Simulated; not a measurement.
# SrZr2O6Ca, r2SCAN: a self-consistent calculation at fixed positions

Program: an electronic-structure code (development build), plane waves with its own PAW datasets. The cell is a stack of two films. It was generated, and needn't be a real material.

## Input

Lengths are in Å, energies in eV and positions fractional. Keys for the starting density, mixing and convergence are left out.

```yaml
crystal:
  lattice:
    - [4.201607, -0.084586, -0.014541]
    - [-0.084586, 4.084755, 0.073425]
    - [-0.031625, 0.159693, 9.061147]
  atoms:
    - { symbol: Sr, position: [0.472498, 0.087608, 0.122792] }
    - { symbol: Zr, position: [0.979433, 0.565492, 0.35542] }
    - { symbol: O, position: [0.448855, 0.038305, 0.361197] }
    - { symbol: O, position: [0.94322, 0.059176, 0.11789] }
    - { symbol: O, position: [0.448185, 0.569196, 0.106117] }
    - { symbol: O, position: [0.418471, 0.055743, 0.64249] }
    - { symbol: O, position: [0.8902, 0.563605, 0.64001] }
    - { symbol: O, position: [0.907977, 0.064413, 0.873266] }
    - { symbol: Zr, position: [0.884535, 0.063222, 0.640488] }
    - { symbol: Ca, position: [0.376178, 0.579381, 0.85878] }
kpoints:
  mp_grid: { grid: [4, 5, 2], shift: [0.5, 0.5, 0.5] }
magnetization:
  spin_polarized: false
scf:
  occupations: { method: fermi_dirac }
  lower_state_search: "off"
hamiltonian:
  pseudopotentials: { kind: paw }
  xc: r2scan
basis:
  ecutwfc: 500
```

## Result

- Free energy: -17179.7066 eV per cell, -1717.9707 eV per atom (its zero depends on the PAW datasets)
- Energy extrapolated to zero smearing: -17179.6036 eV per cell
- Valence electrons: 80
- k-points at the start of the run: 20
- Spin: not polarised

Electrons near each atom are the smooth valence density's integral over a sphere (radii in Å: Sr 1.40, Zr 1.40, O 0.95, Ca 1.40). The spheres may overlap, only waves up to 11 Å⁻¹ are summed, and the values aren't ionic charges.

| Atom | Electrons |
|---|---|
| Sr 1 | 9.04 |
| Zr 2 | 9.42 |
| O 3 | 5.50 |
| O 4 | 5.58 |
| O 5 | 5.72 |
| O 6 | 5.74 |
| O 7 | 5.75 |
| O 8 | 5.57 |
| Zr 9 | 10.46 |
| Ca 10 | 8.34 |

Long-wave Fourier components of the smooth valence density, as its integral over the cell times exp(-iG·r), in electrons:

| h k l | d, Å | Re | Im |
|---|---|---|---|
| 0 0 1 | 9.057 | 0.65 | 1.88 |
| 0 0 2 | 4.528 | -6.42 | -10.7 |
| 1 0 0 | 4.199 | 0.96 | 2.31 |
| 0 1 0 | 4.080 | 9.91 | -2.79 |
| 1 0 -1 | 3.818 | -5.17 | -9.95 |
| 1 0 1 | 3.801 | -12.7 | 0.39 |
| 0 1 1 | 3.771 | -0.12 | 1.00 |
| 0 1 -1 | 3.672 | -0.64 | -2.23 |
| 1 0 -2 | 3.088 | -7.41 | -2.47 |
| 0 1 2 | 3.086 | -6.87 | -11.5 |
| 1 0 2 | 3.070 | 4.51 | 2.02 |
| 0 0 3 | 3.019 | 6.31 | -3.26 |
| 1 -1 0 | 2.988 | -4.06 | 4.53 |
| 0 1 -2 | 2.979 | 5.77 | 10.7 |

This state isn't known to be the ground state.
